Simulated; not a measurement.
# Pt10Ce2, PBE: a self-consistent calculation at fixed positions

Program: an electronic-structure code (development build), plane waves with its own PAW datasets. The cell matches entry 1523961 of the Crystallography Open Database, at 0.969 times its volume per atom.

## Input

Lengths are in Å, energies in eV and positions fractional. Keys for the starting density, mixing and convergence are left out.

```yaml
crystal:
  lattice:
    - [5.30914014, 0.0, 0.0]
    - [-2.65457007, 4.5978539, 0.0]
    - [0.0, 0.0, 8.66681255]
  atoms:
    - { symbol: Pt, position: [0.5, 0.0, 0.25] }
    - { symbol: Pt, position: [0.5, 0.0, 0.75] }
    - { symbol: Pt, position: [0.5, 0.5, 0.25] }
    - { symbol: Pt, position: [0.5, 0.5, 0.75] }
    - { symbol: Pt, position: [0.0, 0.5, 0.25] }
    - { symbol: Pt, position: [0.0, 0.5, 0.75] }
    - { symbol: Ce, position: [0.0, 0.0, 0.0], spin: 1.0 }
    - { symbol: Ce, position: [0.0, 0.0, 0.5], spin: -1.0 }
    - { symbol: Pt, position: [0.3333, 0.6667, 0.0] }
    - { symbol: Pt, position: [0.3333, 0.6667, 0.5] }
    - { symbol: Pt, position: [0.6666, 0.3333, 0.0] }
    - { symbol: Pt, position: [0.6666, 0.3333, 0.5] }
kpoints:
  mp_grid: { grid: [4, 4, 2], shift: [0.0, 0.0, 0.0] }
magnetization:
  spin_polarized: true
scf:
  occupations: { method: fermi_dirac, width: 0.0594 }
hamiltonian:
  pseudopotentials: { kind: paw }
  xc: pbe
basis:
  ecutwfc: 420
```

## Result

- Free energy: -138389.4844 eV per cell, -11532.4570 eV per atom (its zero depends on the PAW datasets)
- Energy extrapolated to zero smearing: -138389.3850 eV per cell
- Valence electrons: 204
- k-points at the start of the run: 14
- Spin: collinear

Electrons near each atom are the smooth valence density's integral over a sphere (radii in Å: Pt 1.40, Ce 1.40). The spheres may overlap, only waves up to 11 Å⁻¹ are summed, and the values aren't ionic charges. The spin moments are the program's own, from other spheres that don't overlap.

| Atom | Electrons | Spin moment, μB |
|---|---|---|
| Pt 1 | 17.25 | 0.01 |
| Pt 2 | 17.25 | 0.01 |
| Pt 3 | 17.25 | 0.01 |
| Pt 4 | 17.25 | 0.01 |
| Pt 5 | 17.25 | 0.01 |
| Pt 6 | 17.25 | 0.01 |
| Ce 7 | 9.27 | -0.37 |
| Ce 8 | 9.27 | -0.37 |
| Pt 9 | 17.22 | 0.02 |
| Pt 10 | 17.22 | 0.02 |
| Pt 11 | 17.22 | 0.02 |
| Pt 12 | 17.22 | 0.02 |

Long-wave Fourier components of the smooth valence density, as its integral over the cell times exp(-iG·r), in electrons:

| h k l | d, Å | Re | Im |
|---|---|---|---|
| 0 1 0 | 4.598 | -42.1 | 0.00 |
| 1 0 0 | 4.598 | -42.1 | -0.01 |
| 1 -1 0 | 4.598 | -42.1 | -0.01 |
| 0 0 2 | 4.333 | -13.2 | 0.00 |
| 0 1 2 | 3.154 | 9.81 | 0.00 |
| 0 1 -2 | 3.154 | 9.81 | 0.00 |
| 1 0 2 | 3.154 | 9.80 | -0.01 |
| 1 0 -2 | 3.154 | 9.80 | -0.01 |
| 1 -1 2 | 3.154 | 9.80 | -0.01 |
| 1 -1 -2 | 3.154 | 9.80 | -0.01 |
| 1 1 0 | 2.655 | 25.8 | 0.01 |
| 1 -2 0 | 2.655 | 25.8 | 0.01 |
| 2 -1 0 | 2.655 | 25.8 | 0.02 |
| 0 2 0 | 2.299 | 36.4 | 0.00 |

This state isn't known to be the ground state. An open f shell has many self-consistent states, and a run often ends in a higher one.
